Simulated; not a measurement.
# Sc10Cd6, a composed functional: a self-consistent calculation at fixed positions

Program: an electronic-structure code (development build), plane waves with its own PAW datasets. The cell is a known structure type with other elements put in, at an estimated volume. It was generated, and needn't be a real material.

## Input

Lengths are in Å, energies in eV and positions fractional. Keys for the starting density, mixing and convergence are left out.

```yaml
crystal:
  lattice:
    - [8.182537, 0.0, 0.0]
    - [-4.091269, 7.086286, 0.0]
    - [0.0, 0.0, 5.933805]
  atoms:
    - { symbol: Sc, position: [0.2376, 0.0, 0.25] }
    - { symbol: Sc, position: [0.2376, 0.2376, 0.75] }
    - { symbol: Sc, position: [0.0, 0.2376, 0.25] }
    - { symbol: Sc, position: [0.7624, 0.0, 0.75] }
    - { symbol: Sc, position: [0.7624, 0.7624, 0.25] }
    - { symbol: Sc, position: [0.0, 0.7624, 0.75] }
    - { symbol: Sc, position: [0.33333, 0.66667, 0.0] }
    - { symbol: Sc, position: [0.66666, 0.33333, 0.5] }
    - { symbol: Sc, position: [0.66667, 0.33333, 0.0] }
    - { symbol: Sc, position: [0.33334, 0.66667, 0.5] }
    - { symbol: Cd, position: [0.60493, 0.0, 0.25] }
    - { symbol: Cd, position: [0.60493, 0.60493, 0.75] }
    - { symbol: Cd, position: [0.0, 0.60493, 0.25] }
    - { symbol: Cd, position: [0.39507, 0.0, 0.75] }
    - { symbol: Cd, position: [0.39507, 0.39507, 0.25] }
    - { symbol: Cd, position: [0.0, 0.39507, 0.75] }
kpoints:
  mp_grid: { grid: [3, 3, 3], shift: [0.0, 0.0, 0.0] }
magnetization:
  spin_polarized: false
scf:
  occupations: { method: gaussian, width: 0.0611 }
  lower_state_search: "off"
hamiltonian:
  pseudopotentials: { kind: paw }
  xc: { exchange: { rpw86: 0.48, b88: 0.52 }, correlation: pbesol }
basis:
  ecutwfc: 420
```

## Result

- Free energy: -71292.5816 eV per cell, -4455.7863 eV per atom (its zero depends on the PAW datasets)
- Energy extrapolated to zero smearing: -71292.5571 eV per cell
- Valence electrons: 230
- k-points at the start of the run: 6
- Spin: not polarised

Electrons near each atom are the smooth valence density's integral over a sphere (radii in Å: Sc 1.40, Cd 1.40). The spheres may overlap, only waves up to 11 Å⁻¹ are summed, and the values aren't ionic charges.

| Atom | Electrons |
|---|---|
| Sc 1 | 9.48 |
| Sc 2 | 9.48 |
| Sc 3 | 9.48 |
| Sc 4 | 9.48 |
| Sc 5 | 9.48 |
| Sc 6 | 9.48 |
| Sc 7 | 9.62 |
| Sc 8 | 9.62 |
| Sc 9 | 9.62 |
| Sc 10 | 9.62 |
| Cd 11 | 19.06 |
| Cd 12 | 19.06 |
| Cd 13 | 19.06 |
| Cd 14 | 19.06 |
| Cd 15 | 19.06 |
| Cd 16 | 19.06 |

Long-wave Fourier components of the smooth valence density, as its integral over the cell times exp(-iG·r), in electrons:

| h k l | d, Å | Re | Im |
|---|---|---|---|
| 1 0 0 | 7.086 | -18.4 | 0.00 |
| 1 -1 0 | 7.086 | -18.4 | 0.00 |
| 0 1 0 | 7.086 | -18.4 | 0.00 |
| 2 -1 0 | 4.091 | -23.8 | 0.00 |
| 1 1 0 | 4.091 | -23.8 | 0.00 |
| 1 -2 0 | 4.091 | -23.8 | 0.00 |
| 2 0 0 | 3.543 | 16.3 | 0.00 |
| 2 -2 0 | 3.543 | 16.3 | 0.00 |
| 0 2 0 | 3.543 | 16.3 | 0.00 |
| 2 -1 1 | 3.368 | -38.2 | 0.00 |
| 2 -1 -1 | 3.368 | 38.2 | 0.00 |
| 1 1 1 | 3.368 | 38.2 | 0.00 |
| 1 1 -1 | 3.368 | -38.2 | 0.00 |
| 1 -2 1 | 3.368 | 38.2 | 0.00 |

This state isn't known to be the ground state.
